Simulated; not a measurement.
# InBi, BLYP with spin-orbit coupling: a self-consistent calculation at fixed positions

Program: an electronic-structure code (development build), plane waves with its own PAW datasets. The cell is a known structure type with other elements put in, then strained and with its atoms displaced. It was generated, and needn't be a real material.

## Input

Lengths are in Å, energies in eV and positions fractional. Keys for the starting density, mixing and convergence are left out.

```yaml
crystal:
  lattice:
    - [3.553269, -0.00593, 7.4e-05]
    - [-0.00593, 3.551398, -0.004357]
    - [9.2e-05, -0.005408, 4.411557]
  atoms:
    - { symbol: In, position: [0.065687, 0.049541, 0.994629] }
    - { symbol: Bi, position: [0.503651, 0.49398, 0.543451] }
kpoints:
  mp_grid: { grid: [5, 5, 4], shift: [0.5, 0.5, 0.0] }
magnetization:
  noncollinear: true
  spin_orbit: true
scf:
  occupations: { method: fermi_dirac }
hamiltonian:
  pseudopotentials: { kind: paw_fr }
  xc: blyp
basis:
  ecutwfc: 420
```

## Result

- Free energy: -18083.0755 eV per cell, -9041.5377 eV per atom (its zero depends on the PAW datasets)
- Energy extrapolated to zero smearing: -18083.0577 eV per cell
- Valence electrons: 28
- k-points at the start of the run: 51
- Spin: spinor wavefunctions, with every site's spin moment under 0.01 μB

Electrons near each atom are the smooth valence density's integral over a sphere (radii in Å: In 1.40, Bi 1.40). The spheres may overlap, only waves up to 11 Å⁻¹ are summed, and the values aren't ionic charges.

| Atom | Electrons |
|---|---|
| In 1 | 11.45 |
| Bi 2 | 12.93 |

Long-wave Fourier components of the smooth valence density, as its integral over the cell times exp(-iG·r), in electrons:

| h k l | d, Å | Re | Im |
|---|---|---|---|
| 0 0 1 | 4.412 | -0.65 | 3.24 |
| 1 0 0 | 3.553 | -1.43 | -3.25 |
| 0 1 0 | 3.551 | -1.12 | -3.00 |
| 0 1 -1 | 2.770 | 13.5 | -0.15 |
| 1 0 1 | 2.767 | 13.4 | -4.70 |
| 1 0 -1 | 2.767 | 13.3 | -1.23 |
| 0 1 1 | 2.763 | 13.7 | -3.60 |
| 1 -1 0 | 2.516 | 12.7 | -1.03 |
| 1 1 0 | 2.508 | 11.1 | -4.09 |
| 0 0 2 | 2.206 | 9.79 | -2.30 |
| 1 -1 1 | 2.187 | 0.51 | 1.31 |
| 1 -1 -1 | 2.184 | 0.31 | -1.79 |
| 1 1 -1 | 2.182 | -1.00 | -5.09 |
| 1 1 1 | 2.179 | -0.79 | -2.09 |

This state isn't known to be the ground state.
